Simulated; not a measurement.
# TbAs, r2SCAN: a self-consistent calculation at fixed positions

Program: an electronic-structure code (development build), plane waves with its own PAW datasets. The cell is a known structure type with other elements put in, at an estimated volume. It was generated, and needn't be a real material.

## Input

Lengths are in Å, energies in eV and positions fractional. Keys for the starting density, mixing and convergence are left out.

```yaml
crystal:
  lattice:
    - [0.0, 2.909728, 2.909728]
    - [2.909728, 0.0, 2.909728]
    - [2.909728, 2.909728, 0.0]
  atoms:
    - { symbol: Tb, position: [0.0, 0.0, 0.0] }
    - { symbol: As, position: [0.5, 0.5, 0.5] }
kpoints:
  mp_grid: { grid: [5, 5, 5], shift: [0.0, 0.0, 0.0] }
magnetization:
  spin_polarized: false
scf:
  occupations: { method: fermi_dirac, width: 0.1124 }
  lower_state_search: standard
hamiltonian:
  pseudopotentials: { kind: paw }
  xc: r2scan
basis:
  ecutwfc: 500
```

## Result

- Free energy: -14819.2190 eV per cell, -7409.6095 eV per atom (its zero depends on the PAW datasets)
- Energy extrapolated to zero smearing: -14819.1830 eV per cell
- Valence electrons: 34
- k-points at the start of the run: 63 (the crystal's symmetry wasn't imposed)
- Spin: not polarised

Electrons near each atom are the smooth valence density's integral over a sphere (radii in Å: Tb 1.40, As 1.40). The spheres may overlap, only waves up to 11 Å⁻¹ are summed, and the values aren't ionic charges.

| Atom | Electrons |
|---|---|
| Tb 1 | 16.74 |
| As 2 | 14.27 |

Long-wave Fourier components of the smooth valence density, as its integral over the cell times exp(-iG·r), in electrons:

| h k l | d, Å | Re | Im |
|---|---|---|---|
| 0 0 1 | 3.360 | 1.61 | 0.00 |
| 0 1 0 | 3.360 | 1.60 | 0.00 |
| 1 0 0 | 3.360 | 1.61 | 0.00 |
| 1 1 1 | 3.360 | 1.61 | 0.00 |
| 0 1 1 | 2.910 | 21.2 | 0.00 |
| 1 0 1 | 2.910 | 21.2 | 0.00 |
| 1 1 0 | 2.910 | 21.2 | 0.00 |
| 0 1 -1 | 2.058 | 15.3 | 0.00 |
| 1 0 -1 | 2.058 | 15.3 | 0.00 |
| 1 1 2 | 2.058 | 15.3 | 0.00 |
| 1 2 1 | 2.058 | 15.3 | 0.00 |
| 1 -1 0 | 2.058 | 15.3 | 0.00 |
| 2 1 1 | 2.058 | 15.3 | 0.00 |
| 1 1 -1 | 1.755 | 0.20 | 0.00 |

This state isn't known to be the ground state.
